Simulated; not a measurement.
# CoS4Mo2, r2SCAN +U: a self-consistent calculation at fixed positions

Program: an electronic-structure code (development build), plane waves with its own PAW datasets. The cell matches entry 2106827 of the Crystallography Open Database, at 1.043 times its volume per atom.

## Input

Lengths are in Å, energies in eV and positions fractional. Keys for the starting density, mixing and convergence are left out.

```yaml
crystal:
  lattice:
    - [6.63817705, 1.66169935, 0.0]
    - [6.63817705, -1.66169935, 0.0]
    - [2.89118446, 0.0, -5.23520992]
  atoms:
    - { symbol: Co, position: [0.0, 0.0, 0.0] }
    - { symbol: S, position: [0.3622, 0.3622, 0.2984] }
    - { symbol: S, position: [0.6378, 0.6378, 0.7016] }
    - { symbol: S, position: [0.1045, 0.1045, 0.2321] }
    - { symbol: S, position: [0.8955, 0.8955, 0.7679] }
    - { symbol: Mo, position: [0.2569, 0.2569, 0.7957] }
    - { symbol: Mo, position: [0.7431, 0.7431, 0.2043] }
kpoints:
  mp_grid: { grid: [6, 6, 4], shift: [0.5, 0.5, 0.0] }
magnetization:
  spin_polarized: true
scf:
  occupations: { method: fermi_dirac }
hamiltonian:
  pseudopotentials: { kind: paw }
  xc: r2scan
  hubbard:
    projectors: all-electron-ortho-atomic
    sites:
      - { species: Co, l: d, u_eff: 2.03 }
      - { species: Mo, l: d, u_eff: 0.76 }
basis:
  ecutwfc: 500
```

## Result

- Free energy: -18692.5533 eV per cell, -2670.3648 eV per atom (its zero depends on the PAW datasets)
- Energy extrapolated to zero smearing: -18692.5181 eV per cell
- Valence electrons: 69
- k-points at the start of the run: 45
- Spin: collinear
- Total spin moment of the cell: about 1.8 μB

Electrons near each atom are the smooth valence density's integral over a sphere (radii in Å: Co 1.39, S 1.32, Mo 1.40). The spheres may overlap, only waves up to 11 Å⁻¹ are summed, and the values aren't ionic charges. The spin moments are the program's own, from other spheres that don't overlap.

| Atom | Electrons | Spin moment, μB |
|---|---|---|
| Co 1 | 16.50 | 2.05 |
| S 2 | 5.50 | 0.01 |
| S 3 | 5.50 | 0.01 |
| S 4 | 5.56 | 0.01 |
| S 5 | 5.56 | 0.01 |
| Mo 6 | 12.72 | -0.12 |
| Mo 7 | 12.72 | -0.12 |

Long-wave Fourier components of the smooth valence density, as its integral over the cell times exp(-iG·r), in electrons:

| h k l | d, Å | Re | Im |
|---|---|---|---|
| 1 1 0 | 5.811 | -6.86 | 0.00 |
| 1 1 1 | 5.398 | 7.46 | 0.00 |
| 0 0 1 | 5.235 | 19.8 | 0.00 |
| 2 2 1 | 3.308 | 17.0 | 0.00 |
| 1 1 -1 | 3.196 | 10.1 | 0.00 |
| 0 1 0 | 3.195 | 13.0 | 0.00 |
| 1 0 0 | 3.195 | 13.0 | 0.00 |
| 1 1 2 | 2.988 | 19.8 | 0.00 |
| 2 2 0 | 2.905 | 17.9 | 0.00 |
| 0 1 1 | 2.905 | 21.2 | 0.00 |
| 1 0 1 | 2.905 | 21.2 | 0.00 |
| 2 2 2 | 2.699 | 9.29 | 0.00 |
| 0 0 2 | 2.618 | -6.34 | 0.00 |
| 1 2 1 | 2.617 | -7.10 | 0.00 |

This state isn't known to be the ground state.
